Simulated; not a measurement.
# Cr4O8H4, PBE +U: a self-consistent calculation at fixed positions

Program: an electronic-structure code (development build), plane waves with its own PAW datasets. The cell is a known structure type with other elements put in, at an estimated volume. It was generated, and needn't be a real material.

## Input

Lengths are in Å, energies in eV and positions fractional. Keys for the starting density, mixing and convergence are left out.

```yaml
crystal:
  lattice:
    - [9.74011972, 0.0, 0.0]
    - [0.0, 4.3051249, 0.0]
    - [0.0, 0.0, 2.99996489]
  atoms:
    - { symbol: Cr, position: [0.0, 0.2617, 0.0] }
    - { symbol: Cr, position: [0.5, 0.2617, 0.0] }
    - { symbol: Cr, position: [0.25, 0.7383, 0.5] }
    - { symbol: Cr, position: [0.75, 0.7383, 0.5] }
    - { symbol: O, position: [0.1894, 0.4814, 0.0] }
    - { symbol: O, position: [0.6894, 0.4814, 0.0] }
    - { symbol: O, position: [0.4394, 0.5186, 0.5] }
    - { symbol: O, position: [0.9394, 0.5186, 0.5] }
    - { symbol: O, position: [0.3354, 0.0142, 0.0] }
    - { symbol: O, position: [0.8354, 0.0142, 0.0] }
    - { symbol: O, position: [0.0854, 0.9858, 0.5] }
    - { symbol: O, position: [0.5854, 0.9858, 0.5] }
    - { symbol: H, position: [0.26375, 0.211, 0.0] }
    - { symbol: H, position: [0.76375, 0.211, 0.0] }
    - { symbol: H, position: [0.01375, 0.789, 0.5] }
    - { symbol: H, position: [0.51375, 0.789, 0.5] }
kpoints:
  mp_grid: { grid: [2, 4, 6], shift: [0.0, 0.5, 0.0] }
magnetization:
  spin_polarized: true
scf:
  occupations: { method: cold, width: 0.0362 }
hamiltonian:
  pseudopotentials: { kind: paw }
  xc: pbe
  hubbard:
    projectors: all-electron-ortho-atomic
    sites: [{ species: Cr, l: d, u: 4.9, j: 0.59 }]
basis:
  ecutwfc: 420
```

## Result

- Free energy: -18110.8902 eV per cell, -1131.9306 eV per atom (its zero depends on the PAW datasets)
- Energy extrapolated to zero smearing: -18110.8902 eV per cell
- Valence electrons: 108
- k-points at the start of the run: 16
- Spin: collinear
- Total spin moment of the cell: about 12.0 μB

Electrons near each atom are the smooth valence density's integral over a sphere (radii in Å: Cr 1.40, O 0.95, H 0.66). The spheres may overlap, only waves up to 11 Å⁻¹ are summed, and the values aren't ionic charges. The spin moments are the program's own, from other spheres that don't overlap.

| Atom | Electrons | Spin moment, μB |
|---|---|---|
| Cr 1 | 13.91 | 2.41 |
| Cr 2 | 13.91 | 2.41 |
| Cr 3 | 13.91 | 2.41 |
| Cr 4 | 13.91 | 2.41 |
| O 5 | 5.80 | -0.03 |
| O 6 | 5.80 | -0.03 |
| O 7 | 5.80 | -0.03 |
| O 8 | 5.80 | -0.03 |
| O 9 | 5.88 | -0.01 |
| O 10 | 5.88 | -0.01 |
| O 11 | 5.88 | -0.01 |
| O 12 | 5.88 | -0.01 |
| H 13 | 0.88 | 0.01 |
| H 14 | 0.88 | 0.01 |
| H 15 | 0.88 | 0.01 |
| H 16 | 0.88 | 0.01 |

Long-wave Fourier components of the smooth valence density, as the integral over the cell of the density times exp(-iG·r), in electrons:

| h k l | d, Å | Re | Im |
|---|---|---|---|
| 0 1 0 | 4.305 | -2.63 | 0.00 |
| 2 1 0 | 3.225 | 0.37 | -34.0 |
| 2 -1 0 | 3.225 | -0.37 | 34.0 |
| 2 0 1 | 2.554 | 12.1 | 3.29 |
| 2 0 -1 | 2.554 | 12.1 | 3.29 |
| 0 1 1 | 2.461 | 0.00 | -36.9 |
| 0 1 -1 | 2.461 | 0.00 | -36.9 |
| 4 0 0 | 2.435 | 25.8 | 1.84 |
| 2 1 1 | 2.197 | 0.86 | 21.5 |
| 2 1 -1 | 2.197 | 0.86 | 21.5 |
| 2 -1 1 | 2.197 | 0.86 | 21.5 |
| 2 -1 -1 | 2.197 | 0.86 | 21.5 |
| 0 2 0 | 2.153 | -3.22 | 0.00 |
| 4 1 0 | 2.119 | -9.57 | -24.2 |

This state isn't known to be the ground state.
